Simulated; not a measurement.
# Ti2S6Ba2, r2SCAN: a self-consistent calculation at fixed positions

Program: an electronic-structure code (development build), plane waves with its own PAW datasets. The cell is strained, with displaced atoms. It was generated, and needn't be a real material.

## Input

Lengths are in Å, energies in eV and positions fractional. Keys for the starting density, mixing and convergence are left out.

```yaml
crystal:
  lattice:
    - [6.603558, 0.004939, 0.029588]
    - [-3.297502, 5.70754, -0.011704]
    - [0.025392, 0.003062, 5.680949]
  atoms:
    - { symbol: Ti, position: [0.982913, 0.995065, 0.029021] }
    - { symbol: Ti, position: [0.014946, 0.015799, 0.512032] }
    - { symbol: S, position: [0.161561, 0.32079, 0.252799] }
    - { symbol: S, position: [0.832025, 0.170365, 0.7605] }
    - { symbol: S, position: [0.684149, 0.853848, 0.262693] }
    - { symbol: S, position: [0.835054, 0.678223, 0.743264] }
    - { symbol: S, position: [0.196515, 0.861465, 0.232065] }
    - { symbol: S, position: [0.344764, 0.159639, 0.769608] }
    - { symbol: Ba, position: [0.341942, 0.670313, 0.744451] }
    - { symbol: Ba, position: [0.661401, 0.336035, 0.256517] }
kpoints:
  mp_grid: { grid: [3, 3, 3], shift: [0.5, 0.0, 0.5] }
magnetization:
  spin_polarized: false
scf:
  occupations: { method: fermi_dirac }
  lower_state_search: "off"
hamiltonian:
  pseudopotentials: { kind: paw }
  xc: r2scan
basis:
  ecutwfc: 500
```

## Result

- Free energy: -22391.1266 eV per cell, -2239.1127 eV per atom (its zero depends on the PAW datasets)
- Energy extrapolated to zero smearing: -22391.1182 eV per cell
- Valence electrons: 80
- k-points at the start of the run: 14
- Spin: not polarised

Electrons near each atom are the smooth valence density's integral over a sphere (radii in Å: Ti 1.40, S 1.32, Ba 1.40). The spheres may overlap, only waves up to 11 Å⁻¹ are summed, and the values aren't ionic charges.

| Atom | Electrons |
|---|---|
| Ti 1 | 11.52 |
| Ti 2 | 11.33 |
| S 3 | 5.56 |
| S 4 | 5.45 |
| S 5 | 5.58 |
| S 6 | 5.47 |
| S 7 | 5.46 |
| S 8 | 5.41 |
| Ba 9 | 7.32 |
| Ba 10 | 7.33 |

Long-wave Fourier components of the smooth valence density, as the integral over the cell of the density times exp(-iG·r), in electrons:

| h k l | d, Å | Re | Im |
|---|---|---|---|
| 1 0 0 | 5.720 | 17.0 | 0.32 |
| 1 -1 0 | 5.713 | 18.2 | 0.48 |
| 0 1 0 | 5.710 | 20.0 | -1.37 |
| 0 0 1 | 5.681 | 0.12 | -1.00 |
| 1 0 1 | 4.048 | 2.17 | -0.32 |
| 1 -1 1 | 4.043 | -2.70 | -1.52 |
| 0 1 1 | 4.029 | -2.52 | -1.17 |
| 0 1 -1 | 4.025 | 3.94 | 2.22 |
| 1 0 -1 | 4.014 | -1.94 | 1.86 |
| 1 -1 -1 | 4.014 | 1.86 | 1.23 |
| 2 -1 0 | 3.302 | 17.1 | 2.25 |
| 1 1 0 | 3.300 | 16.9 | -1.05 |
| 1 -2 0 | 3.296 | 17.1 | 0.67 |
| 2 -1 1 | 2.866 | -0.09 | 1.19 |

This state isn't known to be the ground state.
